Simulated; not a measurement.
# WBa2ZnO6, r2SCAN: a self-consistent calculation at fixed positions

Program: an electronic-structure code (development build), plane waves with its own PAW datasets. The cell is a slab in vacuum. It was generated, and needn't be a real material.

## Input

Lengths are in Å, energies in eV and positions fractional. Keys for the starting density, mixing and convergence are left out.

```yaml
crystal:
  lattice:
    - [5.630367, 0.0, 0.0]
    - [2.983989, 5.12225, 0.0]
    - [0.0, 0.0, 20.51177369]
  atoms:
    - { symbol: W, position: [0.148964, 0.100423, 0.47783023] }
    - { symbol: Ba, position: [0.476947, 0.424703, 0.5372294] }
    - { symbol: Ba, position: [0.802435, 0.777777, 0.42128519] }
    - { symbol: Zn, position: [0.817845, 0.761714, 0.58560385] }
    - { symbol: O, position: [0.413944, 0.973309, 0.53561295] }
    - { symbol: O, position: [0.291185, 0.294521, 0.42592946] }
    - { symbol: O, position: [0.830908, 0.268332, 0.41439615] }
    - { symbol: O, position: [0.963305, 0.966202, 0.524443] }
    - { symbol: O, position: [0.998039, 0.382673, 0.53199475] }
    - { symbol: O, position: [0.294218, 0.831331, 0.42455485] }
kpoints:
  mp_grid: { grid: [4, 4, 1], shift: [0.0, 0.0, 0.0] }
magnetization:
  spin_polarized: false
scf:
  occupations: { method: fermi_dirac, width: 0.0868 }
  lower_state_search: "off"
hamiltonian:
  pseudopotentials: { kind: paw }
  xc: r2scan
efield:
  axis: 3
  dipole_correction: true
  amplitude: -0.216
basis:
  ecutwfc: 500
```

## Result

- Free energy: -29066.9075 eV per cell, -2906.6908 eV per atom (its zero depends on the PAW datasets)
- Energy extrapolated to zero smearing: -29066.8399 eV per cell
- Valence electrons: 82
- k-points at the start of the run: 10
- Spin: not polarised

Electrons near each atom are the smooth valence density's integral over a sphere (radii in Å: W 1.40, Ba 1.40, Zn 1.40, O 0.95). The spheres may overlap, only waves up to 11 Å⁻¹ are summed, and the values aren't ionic charges.

| Atom | Electrons |
|---|---|
| W 1 | 14.33 |
| Ba 2 | 7.34 |
| Ba 3 | 7.33 |
| Zn 4 | 10.96 |
| O 5 | 5.86 |
| O 6 | 5.61 |
| O 7 | 5.55 |
| O 8 | 5.79 |
| O 9 | 5.80 |
| O 10 | 5.81 |

Long-wave Fourier components of the smooth valence density, as its integral over the cell times exp(-iG·r), in electrons:

| h k l | d, Å | Re | Im |
|---|---|---|---|
| 0 0 1 | 20.512 | -75.2 | -3.27 |
| 0 0 2 | 10.256 | 57.1 | 5.08 |
| 0 0 3 | 6.837 | -33.1 | -4.49 |
| 0 0 4 | 5.128 | 10.0 | 1.50 |
| 0 1 0 | 5.122 | 12.0 | -0.42 |
| 1 1 0 | 5.002 | -8.87 | -8.22 |
| 0 1 1 | 4.970 | -16.8 | 0.05 |
| 0 1 -1 | 4.970 | -6.35 | 3.08 |
| 1 0 0 | 4.865 | 12.1 | -1.51 |
| 1 1 1 | 4.860 | 3.18 | 4.60 |
| 1 1 -1 | 4.860 | 11.8 | 12.4 |
| 1 0 1 | 4.734 | -16.1 | 2.76 |
| 1 0 -1 | 4.734 | -6.32 | 2.90 |
| 0 1 2 | 4.582 | 19.3 | -1.75 |

This state isn't known to be the ground state.
